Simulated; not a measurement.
# Nb2Gd2I2, a composed functional: a self-consistent calculation at fixed positions

Program: an electronic-structure code (development build), plane waves with its own PAW datasets. The cell is a known structure type with other elements put in, at an estimated volume. It was generated, and needn't be a real material.

## Input

Lengths are in Å, energies in eV and positions fractional. Keys for the starting density, mixing and convergence are left out.

```yaml
crystal:
  lattice:
    - [4.234174, 0.0, 0.0]
    - [0.0, 4.234174, 0.0]
    - [0.0, 0.0, 8.958845]
  atoms:
    - { symbol: Nb, position: [0.0, 0.0, 0.0] }
    - { symbol: Nb, position: [0.5, 0.5, 0.0] }
    - { symbol: Gd, position: [0.0, 0.5, 0.28294] }
    - { symbol: Gd, position: [0.5, 0.0, 0.71706] }
    - { symbol: I, position: [0.0, 0.5, 0.6271] }
    - { symbol: I, position: [0.5, 0.0, 0.3729] }
kpoints:
  mp_grid: { grid: [3, 3, 1], shift: [0, 0, 0] }
magnetization:
  spin_polarized: false
scf:
  occupations: { method: fermi_dirac }
hamiltonian:
  pseudopotentials: { kind: paw }
  xc: { preset: r2scan0, exx: 0.394 }
basis:
  ecutwfc: 500
```

## Result

The hybrid ran on the mesh above. Its free energy and density were then corrected to a 4×4×2 mesh, by adding the change that an r2SCAN run showed between the two meshes.

- Free energy: -42837.5510 eV per cell, -7139.5918 eV per atom (its zero depends on the PAW datasets)
- Valence electrons: 96
- k-points at the start of the run: 3
- Spin: not polarised

Electrons near each atom are the smooth valence density's integral over a sphere (radii in Å: Nb 1.40, Gd 1.40, I 1.40). The spheres may overlap, only waves up to 11 Å⁻¹ are summed, and the values aren't ionic charges.

| Atom | Electrons |
|---|---|
| Nb 1 | 11.10 |
| Nb 2 | 11.10 |
| Gd 3 | 15.75 |
| Gd 4 | 15.75 |
| I 5 | 15.23 |
| I 6 | 15.23 |

Long-wave Fourier components of the smooth valence density, as its integral over the cell times exp(-iG·r), in electrons:

| h k l | d, Å | Re | Im |
|---|---|---|---|
| 0 0 1 | 8.959 | -4.87 | 0.00 |
| 0 0 2 | 4.479 | -6.50 | 0.00 |
| 0 1 1 | 3.828 | 0.00 | 7.05 |
| 0 1 -1 | 3.828 | 0.00 | -7.05 |
| 1 0 1 | 3.828 | 0.00 | -7.05 |
| 1 0 -1 | 3.828 | 0.00 | 7.05 |
| 0 1 2 | 3.077 | 0.00 | 12.1 |
| 0 1 -2 | 3.077 | 0.00 | -12.1 |
| 1 0 2 | 3.077 | 0.00 | -12.1 |
| 1 0 -2 | 3.077 | 0.00 | 12.1 |
| 1 1 0 | 2.994 | -27.8 | 0.00 |
| 1 -1 0 | 2.994 | -27.8 | 0.00 |
| 0 0 3 | 2.986 | 40.2 | 0.00 |
| 1 1 1 | 2.840 | 30.0 | 0.00 |

A later search on this cell and these settings reached a lower state, so the state above isn't the ground state.
